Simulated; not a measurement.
# P2Ag2K4, a composed functional: a self-consistent calculation at fixed positions

Program: an electronic-structure code (development build), plane waves with its own PAW datasets. The cell is disordered. It was generated, and needn't be a real material.

## Input

Lengths are in Å, energies in eV and positions fractional. Keys for the starting density, mixing and convergence are left out.

```yaml
crystal:
  lattice:
    - [6.054045, 0.142759, -1.182611]
    - [-0.883985, 5.626415, 0.447129]
    - [1.571254, 0.010695, 7.055373]
  atoms:
    - { symbol: P, position: [0.028685, 0.971491, 0.896625] }
    - { symbol: P, position: [0.946446, 0.250619, 0.120639] }
    - { symbol: Ag, position: [0.693318, 0.594102, 0.949441] }
    - { symbol: Ag, position: [0.524044, 0.21253, 0.211778] }
    - { symbol: K, position: [0.243633, 0.692354, 0.206311] }
    - { symbol: K, position: [0.729137, 0.636144, 0.465015] }
    - { symbol: K, position: [0.589955, 0.088449, 0.758778] }
    - { symbol: K, position: [0.110439, 0.168219, 0.504023] }
kpoints:
  mp_grid: { grid: [3, 3, 3], shift: [0.0, 0.0, 0.0] }
magnetization:
  spin_polarized: false
scf:
  occupations: { method: fermi_dirac }
  lower_state_search: "off"
hamiltonian:
  pseudopotentials: { kind: paw }
  xc:
    exchange: { pbe: { weight: 1.0, kappa: 0.956, mu: 0.2057 } }
    correlation: pbesol
basis:
  ecutwfc: 420
```

## Result

- Free energy: -22849.0825 eV per cell, -2856.1353 eV per atom (its zero depends on the PAW datasets)
- Energy extrapolated to zero smearing: -22849.0165 eV per cell
- Valence electrons: 84
- k-points at the start of the run: 14
- Spin: not polarised

Electrons near each atom are the smooth valence density's integral over a sphere (radii in Å: P 1.39, Ag 1.40, K 1.40). The spheres may overlap, only waves up to 11 Å⁻¹ are summed, and the values aren't ionic charges.

| Atom | Electrons |
|---|---|
| P 1 | 4.28 |
| P 2 | 4.26 |
| Ag 3 | 17.97 |
| Ag 4 | 18.00 |
| K 5 | 7.89 |
| K 6 | 7.84 |
| K 7 | 7.88 |
| K 8 | 7.90 |

Long-wave Fourier components of the smooth valence density, as the integral over the cell of the density times exp(-iG·r), in electrons:

| h k l | d, Å | Re | Im |
|---|---|---|---|
| 0 0 1 | 7.217 | 14.7 | -13.2 |
| 1 0 0 | 6.103 | -16.4 | 18.3 |
| 0 1 0 | 5.647 | -3.72 | -8.13 |
| 1 0 1 | 4.738 | -18.3 | 19.0 |
| 1 0 -1 | 4.586 | 1.21 | 3.34 |
| 0 1 1 | 4.556 | -18.1 | 8.63 |
| 1 -1 0 | 4.482 | 7.69 | -20.8 |
| 0 1 -1 | 4.346 | 1.08 | 2.17 |
| 1 1 0 | 3.873 | -3.14 | -4.88 |
| 1 -1 -1 | 3.832 | 6.03 | -18.5 |
| 1 -1 1 | 3.784 | -8.26 | 1.14 |
| 0 0 2 | 3.609 | -0.39 | 1.80 |
| 1 1 1 | 3.493 | 17.5 | -6.17 |
| 1 1 -1 | 3.338 | -7.50 | 4.98 |

This state isn't known to be the ground state.
